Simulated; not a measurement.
# ZnS2Cl2, r2SCAN: a self-consistent calculation at fixed positions

Program: an electronic-structure code (development build), plane waves with its own PAW datasets. The system is an isolated atom, molecule or cluster in a periodic box.

## Input

Lengths are in Å, energies in eV and positions fractional. Keys for the starting density, mixing and convergence are left out.

```yaml
crystal:
  lattice:
    - [15.170606, 0.0, 0.0]
    - [0.0, 14.747869, 0.0]
    - [0.0, 0.0, 15.101578]
  atoms:
    - { symbol: Zn, position: [0.504446244, 0.502330425, 0.509568111] }
    - { symbol: S, position: [0.391977617, 0.437365774, 0.5373602] }
    - { symbol: S, position: [0.490163391, 0.564561703, 0.39376933] }
    - { symbol: Cl, position: [0.608022383, 0.403213375, 0.501402782] }
    - { symbol: Cl, position: [0.532619148, 0.596786625, 0.60623067] }
kpoints:
  mp_grid: { grid: [1, 1, 1], shift: [0.0, 0.0, 0.0] }
magnetization:
  spin_polarized: false
scf:
  occupations: { method: fermi_dirac }
  lower_state_search: "off"
hamiltonian:
  pseudopotentials: { kind: paw }
  xc: r2scan
basis:
  ecutwfc: 500
```

## Result

- Free energy: -7300.1051 eV per cell, -1460.0210 eV per atom (its zero depends on the PAW datasets)
- Energy extrapolated to zero smearing: -7299.8264 eV per cell
- Valence electrons: 38
- k-points at the start of the run: 1
- Spin: not polarised

Electrons near each atom are the smooth valence density's integral over a sphere (radii in Å: Zn 1.40, S 1.32, Cl 1.28). The spheres may overlap, only waves up to 11 Å⁻¹ are summed, and the values aren't ionic charges.

| Atom | Electrons |
|---|---|
| Zn 1 | 12.59 |
| S 2 | 5.09 |
| S 3 | 5.11 |
| Cl 4 | 6.16 |
| Cl 5 | 6.22 |

Long-wave Fourier components of the smooth valence density, as its integral over the cell times exp(-iG·r), in electrons:

| h k l | d, Å | Re | Im |
|---|---|---|---|
| 1 0 0 | 15.171 | -34.0 | 2.11 |
| 0 0 1 | 15.102 | -34.1 | 2.81 |
| 0 1 0 | 14.748 | -33.5 | 0.23 |
| 1 0 1 | 10.703 | 30.0 | -4.33 |
| 1 0 -1 | 10.703 | 30.7 | 0.43 |
| 1 1 0 | 10.575 | 30.6 | -2.82 |
| 1 -1 0 | 10.575 | 29.7 | 0.08 |
| 0 1 1 | 10.551 | 29.7 | -1.17 |
| 0 1 -1 | 10.551 | 30.8 | 3.18 |
| 1 1 1 | 8.662 | -26.9 | 2.48 |
| 1 1 -1 | 8.662 | -28.5 | 0.51 |
| 1 -1 1 | 8.662 | -26.9 | 3.67 |
| 1 -1 -1 | 8.662 | -26.1 | -1.58 |
| 2 0 0 | 7.585 | 24.4 | -3.64 |

This state isn't known to be the ground state.
